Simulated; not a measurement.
# PBO4, r2SCAN: a self-consistent calculation at fixed positions

Program: an electronic-structure code (development build), plane waves with its own PAW datasets. The cell is a known structure type with other elements put in, at an estimated volume, with no exact symmetry. It was generated, and needn't be a real material.

## Input

Lengths are in Å, energies in eV and positions fractional. Keys for the starting density, mixing and convergence are left out.

```yaml
crystal:
  lattice:
    - [0.00951663, 4.34259204, -0.00070567]
    - [4.31847677, 0.00951663, -0.01917361]
    - [2.1786917, 2.17659446, -3.2916201]
  atoms:
    - { symbol: P, position: [0.99047, 0.990754, 0.999419] }
    - { symbol: B, position: [0.742954, 0.255825, 0.48673] }
    - { symbol: O, position: [0.399202, 0.259633, 0.750249] }
    - { symbol: O, position: [0.725852, 0.13135, 0.265971] }
    - { symbol: O, position: [0.866899, 0.990854, 0.74937] }
    - { symbol: O, position: [0.000938, 0.6105, 0.261994] }
kpoints:
  mp_grid: { grid: [5, 5, 6], shift: [0.5, 0.5, 0.0] }
magnetization:
  spin_polarized: false
scf:
  occupations: { method: fermi_dirac }
  lower_state_search: "off"
hamiltonian:
  pseudopotentials: { kind: paw }
  xc: r2scan
basis:
  ecutwfc: 500
```

## Result

- Free energy: -3194.0675 eV per cell, -532.3446 eV per atom (its zero depends on the PAW datasets)
- Energy extrapolated to zero smearing: -3194.0675 eV per cell
- Valence electrons: 32
- k-points at the start of the run: 76
- Spin: not polarised

Electrons near each atom are the smooth valence density's integral over a sphere (radii in Å: P 1.39, B 1.15, O 0.95). The spheres may overlap, only waves up to 11 Å⁻¹ are summed, and the values aren't ionic charges.

| Atom | Electrons |
|---|---|
| P 1 | 9.75 |
| B 2 | 5.64 |
| O 3 | 6.07 |
| O 4 | 6.10 |
| O 5 | 6.12 |
| O 6 | 6.14 |

Long-wave Fourier components of the smooth valence density, as its integral over the cell times exp(-iG·r), in electrons:

| h k l | d, Å | Re | Im |
|---|---|---|---|
| 0 1 1 | 3.622 | 6.11 | 6.76 |
| 1 0 1 | 3.622 | 6.02 | -6.64 |
| 1 0 0 | 3.621 | 5.49 | 7.14 |
| 0 1 0 | 3.593 | 6.14 | -6.39 |
| 0 0 1 | 3.282 | -0.31 | -0.05 |
| 1 1 1 | 3.069 | -0.55 | 0.55 |
| 1 -1 0 | 3.055 | -0.73 | -0.78 |
| 1 1 2 | 2.249 | 0.51 | -10.6 |
| 1 -1 -1 | 2.243 | 1.77 | -10.6 |
| 1 1 0 | 2.234 | 1.01 | 11.0 |
| 1 -1 1 | 2.229 | 1.62 | 10.5 |
| 2 0 1 | 2.171 | -6.51 | 0.83 |
| 0 2 1 | 2.159 | -6.43 | 0.37 |
| 0 1 2 | 1.959 | -2.06 | 2.82 |

This state isn't known to be the ground state.
